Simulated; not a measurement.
# Mn2Ge2La, r2SCAN0: a self-consistent calculation at fixed positions

Program: an electronic-structure code (development build), plane waves with its own PAW datasets. The cell is a known structure type with other elements put in, at an estimated volume. It was generated, and needn't be a real material.

## Input

Lengths are in Å, energies in eV and positions fractional. Keys for the starting density, mixing and convergence are left out.

```yaml
crystal:
  lattice:
    - [0.0, 4.193425, 0.0]
    - [4.193425, 0.0, 0.0]
    - [2.096712, 2.096712, -5.453596]
  atoms:
    - { symbol: Mn, position: [0.75, 0.25, 0.5] }
    - { symbol: Mn, position: [0.25, 0.75, 0.5] }
    - { symbol: Ge, position: [0.381, 0.381, 0.238] }
    - { symbol: Ge, position: [0.619, 0.619, 0.762] }
    - { symbol: La, position: [0.0, 0.0, 0.0] }
kpoints:
  mp_grid: { grid: [3, 3, 2], shift: [0, 0, 0] }
magnetization:
  spin_polarized: false
scf:
  occupations: { method: methfessel_paxton, width: 0.0497 }
hamiltonian:
  pseudopotentials: { kind: paw }
  xc: r2scan0
basis:
  ecutwfc: 500
```

## Result

The hybrid ran on the mesh above. Its free energy and density were then corrected to a 5×5×4 mesh, by adding the change that an r2SCAN run showed between the two meshes.

- Free energy: -22669.9668 eV per cell, -4533.9934 eV per atom (its zero depends on the PAW datasets)
- Valence electrons: 69
- k-points at the start of the run: 8
- Spin: not polarised

Electrons near each atom are the smooth valence density's integral over a sphere (radii in Å: Mn 1.40, Ge 1.40, La 1.40). The spheres may overlap, only waves up to 11 Å⁻¹ are summed, and the values aren't ionic charges.

| Atom | Electrons |
|---|---|
| Mn 1 | 14.46 |
| Mn 2 | 14.46 |
| Ge 3 | 13.22 |
| Ge 4 | 13.22 |
| La 5 | 8.12 |

Long-wave Fourier components of the smooth valence density, as its integral over the cell times exp(-iG·r), in electrons:

| h k l | d, Å | Re | Im |
|---|---|---|---|
| 0 0 1 | 5.454 | -17.1 | 0.00 |
| 0 1 0 | 3.914 | -10.4 | 0.00 |
| 1 0 0 | 3.914 | -10.4 | 0.00 |
| 0 1 1 | 3.914 | -10.5 | 0.00 |
| 1 0 1 | 3.914 | -10.5 | 0.00 |
| 1 1 1 | 2.965 | 2.49 | 0.00 |
| 1 -1 0 | 2.965 | 2.57 | 0.00 |
| 0 1 2 | 2.747 | 14.8 | 0.00 |
| 0 1 -1 | 2.747 | 14.8 | 0.00 |
| 1 0 2 | 2.747 | 14.8 | 0.00 |
| 1 0 -1 | 2.747 | 14.8 | 0.00 |
| 0 0 2 | 2.727 | 4.50 | 0.00 |
| 1 1 0 | 2.605 | 23.1 | 0.00 |
| 1 -1 1 | 2.605 | 23.1 | 0.00 |

This state isn't known to be the ground state.
